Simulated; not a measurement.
# BiNaF6, a composed functional: a self-consistent calculation at fixed positions

Program: an electronic-structure code (development build), plane waves with its own PAW datasets. The cell is disordered. It was generated, and needn't be a real material. It carries a charge of -2 e.

## Input

Lengths are in Å, energies in eV and positions fractional. Keys for the starting density, mixing and convergence are left out.

```yaml
crystal:
  lattice:
    - [5.581294, 0.445246, -0.426208]
    - [-0.148625, 4.818895, 0.939904]
    - [-0.956167, 0.122279, 5.317245]
  atoms:
    - { symbol: Bi, position: [0.686938, 0.562279, 0.610389] }
    - { symbol: Na, position: [0.054399, 0.088928, 0.415417] }
    - { symbol: F, position: [0.129509, 0.312552, 0.929361] }
    - { symbol: F, position: [0.52454, 0.213701, 0.279418] }
    - { symbol: F, position: [0.224328, 0.534725, 0.63551] }
    - { symbol: F, position: [0.363498, 0.958471, 0.046984] }
    - { symbol: F, position: [0.443149, 0.573903, 0.99] }
    - { symbol: F, position: [0.17411, 0.632513, 0.177172] }
kpoints:
  mp_grid: { grid: [4, 4, 4], shift: [0.5, 0.5, 0.5] }
magnetization:
  spin_polarized: false
scf:
  occupations: { method: fermi_dirac }
  lower_state_search: "off"
hamiltonian:
  pseudopotentials: { kind: paw }
  xc:
    exchange: { pbe: { weight: 1.0, kappa: 1.072, mu: 0.1906 } }
    correlation: lda
total_charge: -2
basis:
  ecutwfc: 420
```

## Result

- Free energy: -18823.4689 eV per cell, -2352.9336 eV per atom (its zero depends on the PAW datasets)
- Energy extrapolated to zero smearing: -18823.3740 eV per cell
- Valence electrons: 68
- k-points at the start of the run: 32
- Spin: not polarised

Electrons near each atom are the smooth valence density's integral over a sphere (radii in Å: Bi 1.40, Na 1.40, F 0.96). The spheres may overlap, only waves up to 11 Å⁻¹ are summed, and the values aren't ionic charges.

| Atom | Electrons |
|---|---|
| Bi 1 | 12.61 |
| Na 2 | 8.13 |
| F 3 | 6.63 |
| F 4 | 6.62 |
| F 5 | 6.67 |
| F 6 | 6.59 |
| F 7 | 6.59 |
| F 8 | 6.65 |

Long-wave Fourier components of the smooth valence density, as the integral over the cell of the density times exp(-iG·r), in electrons:

| h k l | d, Å | Re | Im |
|---|---|---|---|
| 1 0 0 | 5.416 | -5.54 | -15.3 |
| 0 0 1 | 5.092 | 0.60 | -2.69 |
| 0 1 0 | 4.776 | -15.0 | -1.31 |
| 1 0 -1 | 4.317 | -0.82 | -15.6 |
| 0 1 1 | 3.972 | -2.66 | -12.4 |
| 1 1 0 | 3.757 | 4.14 | -5.51 |
| 1 -1 0 | 3.429 | 4.40 | 3.07 |
| 1 -1 -1 | 3.419 | -2.96 | -1.41 |
| 1 0 1 | 3.303 | -11.8 | -11.8 |
| 0 1 -1 | 3.140 | 4.73 | 14.5 |
| 1 1 1 | 3.024 | 3.54 | -3.42 |
| 1 1 -1 | 3.023 | -12.2 | 5.14 |
| 2 0 0 | 2.708 | -0.09 | -13.5 |
| 2 0 -1 | 2.703 | 3.35 | 21.5 |

This state isn't known to be the ground state.
